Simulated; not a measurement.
# Ir, r2SCAN: a self-consistent calculation at fixed positions

Program: an electronic-structure code (development build), plane waves with its own PAW datasets. The cell is a known structure type with other elements put in, at an estimated volume. It was generated, and needn't be a real material.

## Input

Lengths are in Å, energies in eV and positions fractional. Keys for the starting density, mixing and convergence are left out.

```yaml
crystal:
  lattice:
    - [0.0, 1.971056, 1.971056]
    - [1.971056, 0.0, 1.971056]
    - [1.971056, 1.971056, 0.0]
  atoms:
    - { symbol: Ir, position: [0.0, 0.0, 0.0] }
kpoints:
  mp_grid: { grid: [8, 8, 8], shift: [0.0, 0.0, 0.0] }
magnetization:
  spin_polarized: false
scf:
  occupations: { method: fermi_dirac }
  lower_state_search: "off"
hamiltonian:
  pseudopotentials: { kind: paw }
  xc: r2scan
basis:
  ecutwfc: 500
```

## Result

- Free energy: -11948.5981 eV per cell, -11948.5981 eV per atom (its zero depends on the PAW datasets)
- Energy extrapolated to zero smearing: -11948.5726 eV per cell
- Valence electrons: 17
- k-points at the start of the run: 29
- Spin: not polarised

Electrons near each atom are the smooth valence density's integral over a sphere (radii in Å: Ir 1.40). The spheres may overlap, only waves up to 11 Å⁻¹ are summed, and the values aren't ionic charges.

| Atom | Electrons |
|---|---|
| Ir 1 | 15.99 |

Long-wave Fourier components of the smooth valence density, as its integral over the cell times exp(-iG·r), in electrons:

| h k l | d, Å | Re | Im |
|---|---|---|---|
| 0 0 1 | 2.276 | 7.02 | 0.00 |
| 0 1 0 | 2.276 | 7.02 | 0.00 |
| 1 0 0 | 2.276 | 7.02 | 0.00 |
| 1 1 1 | 2.276 | 7.02 | 0.00 |
| 0 1 1 | 1.971 | 5.52 | 0.00 |
| 1 0 1 | 1.971 | 5.52 | 0.00 |
| 1 1 0 | 1.971 | 5.52 | 0.00 |
| 0 1 -1 | 1.394 | 2.29 | 0.00 |
| 1 0 -1 | 1.394 | 2.29 | 0.00 |
| 1 1 2 | 1.394 | 2.29 | 0.00 |
| 1 2 1 | 1.394 | 2.29 | 0.00 |
| 1 -1 0 | 1.394 | 2.29 | 0.00 |
| 2 1 1 | 1.394 | 2.29 | 0.00 |
| 0 1 2 | 1.189 | 1.17 | 0.00 |

This state isn't known to be the ground state.
